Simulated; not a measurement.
# Cu2Sc2O4, PBEsol: a self-consistent calculation at fixed positions

Program: an electronic-structure code (development build), plane waves with its own PAW datasets. The cell matches entry 4000161 of the Crystallography Open Database, at 1.033 times its volume per atom.

## Input

Lengths are in Å, energies in eV and positions fractional. Keys for the starting density, mixing and convergence are left out.

```yaml
crystal:
  lattice:
    - [3.25253797, 0.0, 0.0]
    - [-1.62626898, 2.81677694, 0.0]
    - [0.0, 0.0, 11.52991499]
  atoms:
    - { symbol: Cu, position: [0.3333, 0.6667, 0.25] }
    - { symbol: Cu, position: [0.6666, 0.3333, 0.75] }
    - { symbol: Sc, position: [0.0, 0.0, 0.0] }
    - { symbol: Sc, position: [0.0, 0.0, 0.5] }
    - { symbol: O, position: [0.3333, 0.6667, 0.0895] }
    - { symbol: O, position: [0.6666, 0.3333, 0.5895] }
    - { symbol: O, position: [0.3333, 0.6667, 0.4105] }
    - { symbol: O, position: [0.6667, 0.3334, 0.9105] }
kpoints:
  mp_grid: { grid: [6, 6, 2], shift: [0.0, 0.0, 0.5] }
magnetization:
  spin_polarized: false
scf:
  occupations: { method: fermi_dirac }
  lower_state_search: "off"
hamiltonian:
  pseudopotentials: { kind: paw }
  xc: pbesol
basis:
  ecutwfc: 420
```

## Result

- Free energy: -19652.5943 eV per cell, -2456.5743 eV per atom (its zero depends on the PAW datasets)
- Energy extrapolated to zero smearing: -19652.5943 eV per cell
- Valence electrons: 84
- k-points at the start of the run: 36
- Spin: not polarised

Electrons near each atom are the smooth valence density's integral over a sphere (radii in Å: Cu 1.40, Sc 1.40, O 0.95). The spheres may overlap, only waves up to 11 Å⁻¹ are summed, and the values aren't ionic charges.

| Atom | Electrons |
|---|---|
| Cu 1 | 18.91 |
| Cu 2 | 18.91 |
| Sc 3 | 9.89 |
| Sc 4 | 9.89 |
| O 5 | 5.72 |
| O 6 | 5.72 |
| O 7 | 5.72 |
| O 8 | 5.72 |

Long-wave Fourier components of the smooth valence density, as its integral over the cell times exp(-iG·r), in electrons:

| h k l | d, Å | Re | Im |
|---|---|---|---|
| 0 0 2 | 5.765 | -7.11 | 0.00 |
| 0 0 4 | 2.882 | 29.9 | 0.00 |
| 1 0 0 | 2.817 | -10.8 | -0.01 |
| 1 -1 0 | 2.817 | -10.8 | -0.01 |
| 0 1 0 | 2.817 | -10.8 | 0.00 |
| 1 0 1 | 2.736 | -31.8 | -0.01 |
| 1 0 -1 | 2.736 | 31.8 | 0.01 |
| 1 -1 1 | 2.736 | 31.8 | 0.01 |
| 1 -1 -1 | 2.736 | -31.8 | -0.01 |
| 0 1 1 | 2.736 | 31.8 | 0.00 |
| 0 1 -1 | 2.736 | -31.8 | 0.00 |
| 1 0 2 | 2.531 | 20.6 | 0.01 |
| 1 0 -2 | 2.531 | 20.7 | 0.00 |
| 1 -1 2 | 2.531 | 20.6 | 0.00 |

This state isn't known to be the ground state.
